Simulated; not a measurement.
# Bi2N2I2, r2SCAN: a self-consistent calculation at fixed positions

Program: an electronic-structure code (development build), plane waves with its own PAW datasets. The cell is a known structure type with other elements put in, at an estimated volume. It was generated, and needn't be a real material.

## Input

Lengths are in Å, energies in eV and positions fractional. Keys for the starting density, mixing and convergence are left out.

```yaml
crystal:
  lattice:
    - [4.02536, 0.0, 0.0]
    - [0.0, 4.02536, 0.0]
    - [0.0, 0.0, 9.221459]
  atoms:
    - { symbol: Bi, position: [0.0, 0.5, 0.132] }
    - { symbol: Bi, position: [0.5, 0.0, 0.868] }
    - { symbol: "N", position: [0.0, 0.0, 0.0] }
    - { symbol: "N", position: [0.5, 0.5, 0.0] }
    - { symbol: I, position: [0.0, 0.5, 0.668] }
    - { symbol: I, position: [0.5, 0.0, 0.332] }
kpoints:
  mp_grid: { grid: [5, 5, 2], shift: [0.0, 0.0, 0.0] }
magnetization:
  spin_polarized: false
scf:
  occupations: { method: gaussian, width: 0.188 }
  lower_state_search: "off"
hamiltonian:
  pseudopotentials: { kind: paw }
  xc: r2scan
basis:
  ecutwfc: 500
```

## Result

- Free energy: -40645.1499 eV per cell, -6774.1916 eV per atom (its zero depends on the PAW datasets)
- Energy extrapolated to zero smearing: -40645.1024 eV per cell
- Valence electrons: 74
- k-points at the start of the run: 12
- Spin: not polarised

Electrons near each atom are the smooth valence density's integral over a sphere (radii in Å: Bi 1.40, N 1.02, I 1.40). The spheres may overlap, only waves up to 11 Å⁻¹ are summed, and the values aren't ionic charges.

| Atom | Electrons |
|---|---|
| Bi 1 | 12.69 |
| Bi 2 | 12.69 |
| N 3 | 4.71 |
| N 4 | 4.71 |
| I 5 | 15.07 |
| I 6 | 15.07 |

Long-wave Fourier components of the smooth valence density, as its integral over the cell times exp(-iG·r), in electrons:

| h k l | d, Å | Re | Im |
|---|---|---|---|
| 0 0 1 | 9.222 | 12.4 | 0.00 |
| 0 0 2 | 4.611 | -7.06 | 0.00 |
| 0 1 1 | 3.689 | 0.00 | -6.67 |
| 0 1 -1 | 3.689 | 0.00 | 6.67 |
| 1 0 1 | 3.689 | 0.00 | 6.67 |
| 1 0 -1 | 3.689 | 0.00 | -6.67 |
| 0 0 3 | 3.074 | 14.7 | 0.00 |
| 0 1 2 | 3.032 | 0.00 | 33.2 |
| 0 1 -2 | 3.032 | 0.00 | -33.2 |
| 1 0 2 | 3.032 | 0.00 | -33.2 |
| 1 0 -2 | 3.032 | 0.00 | 33.2 |
| 1 1 0 | 2.846 | -27.5 | 0.00 |
| 1 -1 0 | 2.846 | -27.5 | 0.00 |
| 1 1 1 | 2.720 | 5.88 | 0.00 |

This state isn't known to be the ground state.
